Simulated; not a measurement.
# La4Ir4Si4, PBE: a self-consistent calculation at fixed positions

Program: an electronic-structure code (development build), plane waves with its own PAW datasets. The cell is strained, with displaced atoms. It was generated, and needn't be a real material.

## Input

Lengths are in Å, energies in eV and positions fractional. Keys for the starting density, mixing and convergence are left out.

```yaml
crystal:
  lattice:
    - [6.572472, 0.085632, -0.02088]
    - [0.085632, 6.456147, 0.157683]
    - [-0.02088, 0.157683, 6.621472]
  atoms:
    - { symbol: La, position: [0.123181, 0.141971, 0.156833] }
    - { symbol: La, position: [0.358765, 0.879709, 0.615047] }
    - { symbol: La, position: [0.642762, 0.37949, 0.884383] }
    - { symbol: La, position: [0.847207, 0.625989, 0.385366] }
    - { symbol: Ir, position: [0.428082, 0.418437, 0.42621] }
    - { symbol: Ir, position: [0.091534, 0.614682, 0.937457] }
    - { symbol: Ir, position: [0.901678, 0.099741, 0.571967] }
    - { symbol: Ir, position: [0.578138, 0.902267, 0.050558] }
    - { symbol: Si, position: [0.838902, 0.837552, 0.847985] }
    - { symbol: Si, position: [0.683054, 0.127695, 0.342161] }
    - { symbol: Si, position: [0.359436, 0.628886, 0.153065] }
    - { symbol: Si, position: [0.117693, 0.320043, 0.661206] }
kpoints:
  mp_grid: { grid: [3, 3, 3], shift: [0.0, 0.0, 0.0] }
magnetization:
  spin_polarized: false
scf:
  occupations: { method: gaussian, width: 0.0447 }
  lower_state_search: "off"
hamiltonian:
  pseudopotentials: { kind: paw }
  xc: pbe
basis:
  ecutwfc: 420
```

## Result

- Free energy: -75293.7074 eV per cell, -6274.4756 eV per atom (its zero depends on the PAW datasets)
- Energy extrapolated to zero smearing: -75293.7027 eV per cell
- Valence electrons: 128
- k-points at the start of the run: 14
- Spin: not polarised

Electrons near each atom are the smooth valence density's integral over a sphere (radii in Å: La 1.40, Ir 1.40, Si 1.40). The spheres may overlap, only waves up to 11 Å⁻¹ are summed, and the values aren't ionic charges.

| Atom | Electrons |
|---|---|
| La 1 | 8.14 |
| La 2 | 8.15 |
| La 3 | 8.15 |
| La 4 | 8.16 |
| Ir 5 | 16.02 |
| Ir 6 | 16.13 |
| Ir 7 | 16.46 |
| Ir 8 | 16.12 |
| Si 9 | 3.99 |
| Si 10 | 3.96 |
| Si 11 | 3.99 |
| Si 12 | 3.72 |

Long-wave Fourier components of the smooth valence density, as its integral over the cell times exp(-iG·r), in electrons:

| h k l | d, Å | Re | Im |
|---|---|---|---|
| 0 0 1 | 6.615 | -0.28 | -0.49 |
| 1 0 0 | 6.571 | -0.95 | 3.14 |
| 0 1 0 | 6.449 | -0.28 | 1.70 |
| 0 1 1 | 4.734 | -1.86 | 22.0 |
| 1 0 -1 | 4.679 | 0.89 | -12.2 |
| 1 1 0 | 4.665 | 4.02 | 10.2 |
| 1 0 1 | 4.645 | -2.15 | 8.96 |
| 1 -1 0 | 4.543 | -0.41 | 13.9 |
| 0 1 -1 | 4.510 | 1.28 | 16.8 |
| 1 1 1 | 3.867 | -23.7 | 10.9 |
| 1 -1 -1 | 3.815 | -23.4 | 11.9 |
| 1 1 -1 | 3.760 | -22.1 | -6.15 |
| 1 -1 1 | 3.678 | -22.2 | -12.4 |
| 0 0 2 | 3.308 | 27.7 | 1.79 |

This state isn't known to be the ground state.
